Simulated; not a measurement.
# Cs3Cl6F, PBE: a self-consistent calculation at fixed positions

Program: an electronic-structure code (development build), plane waves with its own PAW datasets. The cell is a known structure type with other elements put in, at an estimated volume. It was generated, and needn't be a real material.

## Input

Lengths are in Å, energies in eV and positions fractional. Keys for the starting density, mixing and convergence are left out.

```yaml
crystal:
  lattice:
    - [0.0, 5.358259, 5.358259]
    - [5.358259, 0.0, 5.358259]
    - [5.358259, 5.358259, 0.0]
  atoms:
    - { symbol: Cs, position: [0.25, 0.25, 0.25] }
    - { symbol: Cs, position: [0.75, 0.75, 0.75] }
    - { symbol: Cs, position: [0.5, 0.5, 0.5] }
    - { symbol: Cl, position: [0.2299, 0.7701, 0.7701] }
    - { symbol: Cl, position: [0.7701, 0.2299, 0.7701] }
    - { symbol: Cl, position: [0.7701, 0.2299, 0.2299] }
    - { symbol: Cl, position: [0.2299, 0.7701, 0.2299] }
    - { symbol: Cl, position: [0.7701, 0.7701, 0.2299] }
    - { symbol: Cl, position: [0.2299, 0.2299, 0.7701] }
    - { symbol: F, position: [0.0, 0.0, 0.0] }
kpoints:
  mp_grid: { grid: [3, 3, 3], shift: [0.0, 0.0, 0.0] }
magnetization:
  spin_polarized: false
scf:
  occupations: { method: fermi_dirac }
  lower_state_search: "off"
hamiltonian:
  pseudopotentials: { kind: paw }
  xc: pbe
basis:
  ecutwfc: 420
```

## Result

- Free energy: -24303.1778 eV per cell, -2430.3178 eV per atom (its zero depends on the PAW datasets)
- Energy extrapolated to zero smearing: -24303.0327 eV per cell
- Valence electrons: 76
- k-points at the start of the run: 4
- Spin: not polarised

Electrons near each atom are the smooth valence density's integral over a sphere (radii in Å: Cs 1.40, Cl 1.28, F 0.96). The spheres may overlap, only waves up to 11 Å⁻¹ are summed, and the values aren't ionic charges.

| Atom | Electrons |
|---|---|
| Cs 1 | 6.68 |
| Cs 2 | 6.68 |
| Cs 3 | 6.71 |
| Cl 4 | 6.06 |
| Cl 5 | 6.06 |
| Cl 6 | 6.06 |
| Cl 7 | 6.06 |
| Cl 8 | 6.06 |
| Cl 9 | 6.06 |
| F 10 | 6.43 |

Long-wave Fourier components of the smooth valence density, as its integral over the cell times exp(-iG·r), in electrons:

| h k l | d, Å | Re | Im |
|---|---|---|---|
| 0 0 1 | 6.187 | 4.45 | 0.00 |
| 0 1 0 | 6.187 | 4.45 | 0.00 |
| 1 0 0 | 6.187 | 4.45 | 0.00 |
| 1 1 1 | 6.187 | 4.45 | 0.00 |
| 0 1 1 | 5.358 | 12.0 | 0.00 |
| 1 0 1 | 5.358 | 12.0 | 0.00 |
| 1 1 0 | 5.358 | 12.0 | 0.00 |
| 0 1 -1 | 3.789 | 10.3 | 0.00 |
| 1 0 -1 | 3.789 | 10.3 | 0.00 |
| 1 1 2 | 3.789 | 10.3 | 0.00 |
| 1 2 1 | 3.789 | 10.3 | 0.00 |
| 1 -1 0 | 3.789 | 10.3 | 0.00 |
| 2 1 1 | 3.789 | 10.3 | 0.00 |
| 0 1 2 | 3.231 | 1.18 | 0.00 |

This state isn't known to be the ground state.
